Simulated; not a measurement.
# Mn2TaF3, a composed functional: a self-consistent calculation at fixed positions

Program: an electronic-structure code (development build), plane waves with its own PAW datasets. The cell is a known structure type with other elements put in, at an estimated volume. It was generated, and needn't be a real material.

## Input

Lengths are in Å, energies in eV and positions fractional. Keys for the starting density, mixing and convergence are left out.

```yaml
crystal:
  lattice:
    - [2.792999, 4.837615, 0.0]
    - [-2.792999, 4.837615, 0.0]
    - [0.0, 0.0, 3.756192]
  atoms:
    - { symbol: Mn, position: [0.3333, 0.3334, 0.5] }
    - { symbol: Mn, position: [0.6666, 0.6667, 0.5] }
    - { symbol: Ta, position: [0.0, 0.0, 0.0] }
    - { symbol: F, position: [0.5, 0.5, 0.0] }
    - { symbol: F, position: [0.5, 0.0, 0.0] }
    - { symbol: F, position: [0.0, 0.5, 0.0] }
kpoints:
  mp_grid: { grid: [4, 4, 5], shift: [0.0, 0.0, 0.5] }
magnetization:
  spin_polarized: false
scf:
  occupations: { method: fermi_dirac, width: 0.0433 }
  lower_state_search: "off"
hamiltonian:
  pseudopotentials: { kind: paw }
  xc: { exchange: r2scan, correlation: pbesol }
basis:
  ecutwfc: 500
```

## Result

- Free energy: -20192.3146 eV per cell, -3365.3858 eV per atom (its zero depends on the PAW datasets)
- Energy extrapolated to zero smearing: -20192.2597 eV per cell
- Valence electrons: 64
- k-points at the start of the run: 21
- Spin: not polarised

Electrons near each atom are the smooth valence density's integral over a sphere (radii in Å: Mn 1.40, Ta 1.40, F 0.96). The spheres may overlap, only waves up to 11 Å⁻¹ are summed, and the values aren't ionic charges.

| Atom | Electrons |
|---|---|
| Mn 1 | 13.69 |
| Mn 2 | 13.69 |
| Ta 3 | 10.47 |
| F 4 | 6.66 |
| F 5 | 6.66 |
| F 6 | 6.66 |

Long-wave Fourier components of the smooth valence density, as its integral over the cell times exp(-iG·r), in electrons:

| h k l | d, Å | Re | Im |
|---|---|---|---|
| 0 1 0 | 4.838 | -9.48 | 0.01 |
| 1 0 0 | 4.838 | -9.48 | -0.01 |
| 1 1 0 | 4.838 | -9.47 | 0.00 |
| 0 0 1 | 3.756 | 2.27 | 0.00 |
| 0 1 1 | 2.967 | 11.0 | 0.00 |
| 0 1 -1 | 2.967 | 11.0 | 0.00 |
| 1 0 1 | 2.967 | 11.0 | 0.00 |
| 1 0 -1 | 2.967 | 11.0 | 0.00 |
| 1 1 1 | 2.967 | 11.0 | 0.00 |
| 1 1 -1 | 2.967 | 11.0 | 0.00 |
| 1 -1 0 | 2.793 | 20.5 | 0.01 |
| 1 2 0 | 2.793 | 20.5 | -0.01 |
| 2 1 0 | 2.793 | 20.5 | 0.01 |
| 0 2 0 | 2.419 | 10.3 | 0.00 |

This state isn't known to be the ground state.
